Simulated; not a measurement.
# Ag2Zr2, HSE06: a self-consistent calculation at fixed positions

Program: an electronic-structure code (development build), plane waves with its own PAW datasets. The cell is strained, with displaced atoms. It was generated, and needn't be a real material.

## Input

Lengths are in Å, energies in eV and positions fractional. Keys for the starting density, mixing and convergence are left out.

```yaml
crystal:
  lattice:
    - [3.56325, 0.006944, -0.011578]
    - [0.006944, 3.504649, -0.011364]
    - [-0.022044, -0.021636, 6.729527]
  atoms:
    - { symbol: Ag, position: [0.042722, 0.446002, 0.151792] }
    - { symbol: Ag, position: [0.517181, 0.946021, 0.91446] }
    - { symbol: Zr, position: [0.968347, 0.557016, 0.652256] }
    - { symbol: Zr, position: [0.532995, 0.042658, 0.350982] }
kpoints:
  mp_grid: { grid: [3, 3, 2], shift: [0, 0, 0] }
magnetization:
  spin_polarized: false
scf:
  occupations: { method: fermi_dirac }
hamiltonian:
  pseudopotentials: { kind: paw }
  xc: hse06
basis:
  ecutwfc: 420
```

## Result

The hybrid ran on the mesh above. Its free energy and density were then corrected to a 5×5×3 mesh, by adding the change that a PBE run showed between the two meshes.

- Free energy: -23559.3881 eV per cell, -5889.8470 eV per atom (its zero depends on the PAW datasets)
- Valence electrons: 62
- k-points at the start of the run: 10
- Spin: not polarised

Electrons near each atom are the smooth valence density's integral over a sphere (radii in Å: Ag 1.40, Zr 1.40). The spheres may overlap, only waves up to 11 Å⁻¹ are summed, and the values aren't ionic charges.

| Atom | Electrons |
|---|---|
| Ag 1 | 18.26 |
| Ag 2 | 18.15 |
| Zr 3 | 9.83 |
| Zr 4 | 9.97 |

Long-wave Fourier components of the smooth valence density, as its integral over the cell times exp(-iG·r), in electrons:

| h k l | d, Å | Re | Im |
|---|---|---|---|
| 0 0 1 | 6.729 | 13.0 | -5.16 |
| 1 0 0 | 3.563 | -0.46 | 0.62 |
| 0 1 0 | 3.505 | 0.24 | 0.58 |
| 0 0 2 | 3.365 | -2.07 | -0.76 |
| 1 0 -1 | 3.158 | -0.26 | 4.96 |
| 1 0 1 | 3.140 | -7.31 | -9.49 |
| 0 1 -1 | 3.116 | 12.0 | -6.01 |
| 0 1 1 | 3.100 | -5.53 | 7.89 |
| 1 1 0 | 2.503 | -29.8 | -0.46 |
| 1 -1 0 | 2.494 | -26.9 | 8.17 |
| 1 0 -2 | 2.454 | -4.85 | 28.2 |
| 1 0 2 | 2.438 | -12.2 | -26.1 |
| 0 1 -2 | 2.435 | 11.9 | -23.3 |
| 0 1 2 | 2.419 | 4.26 | 28.5 |

This state isn't known to be the ground state.
